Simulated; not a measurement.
# Sc2Fe4, a composed functional: a self-consistent calculation at fixed positions

Program: an electronic-structure code (development build), plane waves with its own PAW datasets. The cell is strained, with displaced atoms. It was generated, and needn't be a real material.

## Input

Lengths are in Å, energies in eV and positions fractional. Keys for the starting density, mixing and convergence are left out.

```yaml
crystal:
  lattice:
    - [-0.01043, 3.39704, 3.653702]
    - [3.599011, 0.000339, 3.642933]
    - [3.533361, 3.320621, 0.065989]
  atoms:
    - { symbol: Sc, position: [0.005615, 0.994825, 0.005834] }
    - { symbol: Sc, position: [0.227481, 0.239136, 0.285283] }
    - { symbol: Fe, position: [0.643518, 0.625399, 0.614654] }
    - { symbol: Fe, position: [0.120862, 0.630368, 0.601592] }
    - { symbol: Fe, position: [0.629378, 0.617648, 0.118838] }
    - { symbol: Fe, position: [0.613733, 0.120004, 0.628638] }
kpoints:
  mp_grid: { grid: [3, 3, 3], shift: [0, 0, 0] }
magnetization:
  spin_polarized: false
scf:
  occupations: { method: gaussian, width: 0.0282 }
hamiltonian:
  pseudopotentials: { kind: paw }
  xc: { preset: r2scan0, exx: 0.103 }
basis:
  ecutwfc: 500
```

## Result

The hybrid ran on the mesh above. Its free energy and density were then corrected to a 5×5×5 mesh, by adding the change that an r2SCAN run showed between the two meshes.

- Free energy: -22215.3504 eV per cell, -3702.5584 eV per atom (its zero depends on the PAW datasets)
- Valence electrons: 86
- k-points at the start of the run: 14
- Spin: not polarised

Electrons near each atom are the smooth valence density's integral over a sphere (radii in Å: Sc 1.40, Fe 1.40). The spheres may overlap, only waves up to 11 Å⁻¹ are summed, and the values aren't ionic charges.

| Atom | Electrons |
|---|---|
| Sc 1 | 9.61 |
| Sc 2 | 9.59 |
| Fe 3 | 15.97 |
| Fe 4 | 15.96 |
| Fe 5 | 15.95 |
| Fe 6 | 15.94 |

Long-wave Fourier components of the smooth valence density, as the integral over the cell of the density times exp(-iG·r), in electrons:

| h k l | d, Å | Re | Im |
|---|---|---|---|
| 1 0 0 | 4.093 | -8.73 | 11.5 |
| 0 1 0 | 4.072 | -10.1 | 11.3 |
| 1 1 1 | 4.072 | -7.55 | -14.1 |
| 0 0 1 | 3.972 | -13.8 | 9.20 |
| 1 1 0 | 3.614 | -2.30 | -1.50 |
| 0 1 1 | 3.570 | 1.14 | 1.14 |
| 1 0 1 | 3.357 | -2.29 | -0.11 |
| 1 2 1 | 2.560 | 10.7 | 1.87 |
| 1 0 -1 | 2.520 | 10.1 | 2.93 |
| 2 1 1 | 2.488 | 10.5 | 2.15 |
| 1 -1 0 | 2.474 | 10.2 | -2.87 |
| 0 1 -1 | 2.433 | 9.80 | -1.25 |
| 1 1 2 | 2.419 | 9.63 | 0.75 |
| 2 2 1 | 2.180 | 18.4 | -16.8 |

This state isn't known to be the ground state. Spin polarisation was switched off, and a magnetic state may lie much lower.
